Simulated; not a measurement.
# Y4C8, r2SCAN: a self-consistent calculation at fixed positions

Program: an electronic-structure code (development build), plane waves with its own PAW datasets. The cell is strained, with displaced atoms. It was generated, and needn't be a real material.

## Input

Lengths are in Å, energies in eV and positions fractional. Keys for the starting density, mixing and convergence are left out.

```yaml
crystal:
  lattice:
    - [1.973311, 5.352354, 3.084748]
    - [5.528351, -1.763079, 3.279925]
    - [1.834973, 1.8897, -3.190761]
  atoms:
    - { symbol: "Y", position: [0.000822, 0.996502, 0.002761] }
    - { symbol: "Y", position: [0.00179, 0.499175, 0.490728] }
    - { symbol: "Y", position: [0.500393, 0.244071, 0.747591] }
    - { symbol: "Y", position: [0.496201, 0.740118, 0.247239] }
    - { symbol: C, position: [0.196987, 0.101995, 0.512309] }
    - { symbol: C, position: [0.200192, 0.5993, 0.014658] }
    - { symbol: C, position: [0.696024, 0.348651, 0.257763] }
    - { symbol: C, position: [0.696615, 0.853567, 0.746191] }
    - { symbol: C, position: [0.300748, 0.148096, 0.247501] }
    - { symbol: C, position: [0.301037, 0.65587, 0.734479] }
    - { symbol: C, position: [0.796127, 0.402702, 0.998321] }
    - { symbol: C, position: [0.797686, 0.895997, 0.494629] }
kpoints:
  mp_grid: { grid: [3, 3, 5], shift: [0.5, 0.0, 0.0] }
magnetization:
  spin_polarized: false
scf:
  occupations: { method: fermi_dirac, width: 0.018 }
  lower_state_search: "off"
hamiltonian:
  pseudopotentials: { kind: paw }
  xc: r2scan
basis:
  ecutwfc: 500
```

## Result

- Free energy: -17456.1134 eV per cell, -1454.6761 eV per atom (its zero depends on the PAW datasets)
- Energy extrapolated to zero smearing: -17456.1122 eV per cell
- Valence electrons: 76
- k-points at the start of the run: 23
- Spin: not polarised

Electrons near each atom are the smooth valence density's integral over a sphere (radii in Å: Y 1.40, C 1.06). The spheres may overlap, only waves up to 11 Å⁻¹ are summed, and the values aren't ionic charges.

| Atom | Electrons |
|---|---|
| Y 1 | 8.87 |
| Y 2 | 8.87 |
| Y 3 | 8.88 |
| Y 4 | 8.90 |
| C 5 | 4.20 |
| C 6 | 4.06 |
| C 7 | 4.21 |
| C 8 | 4.35 |
| C 9 | 4.21 |
| C 10 | 4.06 |
| C 11 | 4.21 |
| C 12 | 4.35 |

Long-wave Fourier components of the smooth valence density, as its integral over the cell times exp(-iG·r), in electrons:

| h k l | d, Å | Re | Im |
|---|---|---|---|
| 0 1 0 | 6.317 | -0.14 | 0.26 |
| 1 0 0 | 6.135 | -0.27 | -0.35 |
| 1 1 0 | 5.234 | 0.43 | 0.13 |
| 0 0 1 | 4.027 | -0.43 | -0.65 |
| 1 -1 0 | 3.870 | -0.04 | -0.14 |
| 0 1 -1 | 3.712 | -0.11 | -1.15 |
| 1 0 1 | 3.703 | -0.12 | -0.47 |
| 1 2 0 | 3.218 | 6.14 | 1.44 |
| 1 1 1 | 3.211 | 0.47 | -0.76 |
| 1 -1 1 | 3.179 | 6.64 | -0.46 |
| 1 1 -1 | 3.173 | 26.5 | 0.38 |
| 0 2 0 | 3.158 | -0.08 | -0.72 |
| 0 1 1 | 3.149 | 6.51 | 1.27 |
| 2 1 0 | 3.145 | -0.67 | 0.01 |

This state isn't known to be the ground state.
